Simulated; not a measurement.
# Co4As4, PBEsol: a self-consistent calculation at fixed positions

Program: an electronic-structure code (development build), plane waves with its own PAW datasets. The cell is a slab in vacuum. It was generated, and needn't be a real material.

## Input

Lengths are in Å, energies in eV and positions fractional. Keys for the starting density, mixing and convergence are left out.

```yaml
crystal:
  lattice:
    - [6.079085, 0.0, 0.0]
    - [-0.06461, 3.47967, 0.0]
    - [0.0, 0.0, 20.9800297]
  atoms:
    - { symbol: Co, position: [0.165376, 0.200058, 0.5899191] }
    - { symbol: Co, position: [0.788827, 0.721268, 0.59485281] }
    - { symbol: Co, position: [0.682429, 0.764886, 0.4763832] }
    - { symbol: Co, position: [0.293421, 0.278526, 0.48135791] }
    - { symbol: As, position: [0.569706, 0.233321, 0.40514719] }
    - { symbol: As, position: [0.407194, 0.700952, 0.55245979] }
    - { symbol: As, position: [0.057407, 0.730564, 0.4244916] }
    - { symbol: As, position: [0.88974, 0.195447, 0.52523827] }
kpoints:
  mp_grid: { grid: [3, 5, 1], shift: [0.0, 0.0, 0.0] }
magnetization:
  spin_polarized: false
scf:
  occupations: { method: fermi_dirac }
  lower_state_search: "off"
hamiltonian:
  pseudopotentials: { kind: paw }
  xc: pbesol
efield:
  axis: 3
  dipole_correction: true
  amplitude: 0.03
basis:
  ecutwfc: 420
```

## Result

- Free energy: -39620.5630 eV per cell, -4952.5704 eV per atom (its zero depends on the PAW datasets)
- Energy extrapolated to zero smearing: -39620.4168 eV per cell
- Valence electrons: 128
- k-points at the start of the run: 8
- Spin: not polarised

Electrons near each atom are the smooth valence density's integral over a sphere (radii in Å: Co 1.39, As 1.40). The spheres may overlap, only waves up to 11 Å⁻¹ are summed, and the values aren't ionic charges.

| Atom | Electrons |
|---|---|
| Co 1 | 16.75 |
| Co 2 | 16.53 |
| Co 3 | 17.20 |
| Co 4 | 17.03 |
| As 5 | 13.98 |
| As 6 | 14.41 |
| As 7 | 13.81 |
| As 8 | 14.60 |

Long-wave Fourier components of the smooth valence density, as the integral over the cell of the density times exp(-iG·r), in electrons:

| h k l | d, Å | Re | Im |
|---|---|---|---|
| 0 0 1 | 20.980 | -116 | 6.05 |
| 0 0 2 | 10.490 | 83.8 | -9.82 |
| 0 0 3 | 6.993 | -42.9 | 9.86 |
| 1 0 0 | 6.078 | 0.55 | 3.00 |
| 1 0 1 | 5.838 | 1.17 | 4.65 |
| 1 0 -1 | 5.838 | -1.06 | -9.12 |
| 1 0 2 | 5.259 | -3.71 | -10.3 |
| 1 0 -2 | 5.259 | 0.26 | 11.2 |
| 0 0 4 | 5.245 | 5.67 | -6.04 |
| 1 0 3 | 4.588 | 6.45 | 11.4 |
| 1 0 -3 | 4.588 | 1.62 | -8.96 |
| 0 0 5 | 4.196 | 18.2 | -0.48 |
| 1 0 4 | 3.971 | -8.64 | -7.36 |
| 1 0 -4 | 3.971 | -3.98 | 4.21 |

This state isn't known to be the ground state. Spin polarisation was switched off, and a magnetic state may lie much lower.
